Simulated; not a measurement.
# Lu2Co4, ωPBEh: a self-consistent calculation at fixed positions

Program: an electronic-structure code (development build), plane waves with its own PAW datasets. The cell matches entry 1524387 of the Crystallography Open Database, at 1.039 times its volume per atom.

## Input

Lengths are in Å, energies in eV and positions fractional. Keys for the starting density, mixing and convergence are left out.

```yaml
crystal:
  lattice:
    - [0.0, 3.607527, 3.607527]
    - [3.607527, 0.0, 3.607527]
    - [3.607527, 3.607527, 0.0]
  atoms:
    - { symbol: Lu, position: [0.0, 0.0, 0.0] }
    - { symbol: Lu, position: [0.25, 0.25, 0.25] }
    - { symbol: Co, position: [0.625, 0.625, 0.625] }
    - { symbol: Co, position: [0.125, 0.625, 0.625] }
    - { symbol: Co, position: [0.625, 0.625, 0.125] }
    - { symbol: Co, position: [0.625, 0.125, 0.625] }
kpoints:
  mp_grid: { grid: [3, 3, 3], shift: [0, 0, 0] }
magnetization:
  spin_polarized: false
scf:
  occupations: { method: fermi_dirac, width: 0.0632 }
hamiltonian:
  pseudopotentials: { kind: paw }
  xc: wpbeh
basis:
  ecutwfc: 420
```

## Result

The hybrid ran on the mesh above. Its free energy and density were then corrected to a 4×4×4 mesh, by adding the change that a PBE run showed between the two meshes.

- Free energy: -49942.1921 eV per cell, -8323.6987 eV per atom (its zero depends on the PAW datasets)
- Valence electrons: 118
- k-points at the start of the run: 4
- Spin: not polarised

Electrons near each atom are the smooth valence density's integral over a sphere (radii in Å: Lu 1.40, Co 1.39). The spheres may overlap, only waves up to 11 Å⁻¹ are summed, and the values aren't ionic charges.

| Atom | Electrons |
|---|---|
| Lu 1 | 22.93 |
| Lu 2 | 22.93 |
| Co 3 | 16.75 |
| Co 4 | 16.75 |
| Co 5 | 16.75 |
| Co 6 | 16.75 |

Long-wave Fourier components of the smooth valence density, as its integral over the cell times exp(-iG·r), in electrons:

| h k l | d, Å | Re | Im |
|---|---|---|---|
| 1 1 1 | 4.166 | -0.40 | -0.40 |
| 0 0 1 | 4.166 | -0.40 | 0.40 |
| 0 1 0 | 4.166 | -0.40 | 0.40 |
| 1 0 0 | 4.166 | -0.40 | 0.40 |
| 1 1 2 | 2.551 | 30.8 | 0.00 |
| 1 2 1 | 2.551 | 30.8 | 0.00 |
| 1 -1 0 | 2.551 | 30.8 | 0.00 |
| 2 1 1 | 2.551 | 30.8 | 0.00 |
| 0 1 -1 | 2.551 | 30.8 | 0.00 |
| 1 0 -1 | 2.551 | 30.8 | 0.00 |
| 2 2 1 | 2.175 | 28.2 | -28.2 |
| 0 1 2 | 2.175 | 28.2 | 28.2 |
| 0 2 1 | 2.175 | 28.2 | 28.2 |
| 1 0 2 | 2.175 | 28.2 | 28.2 |

This state isn't known to be the ground state.
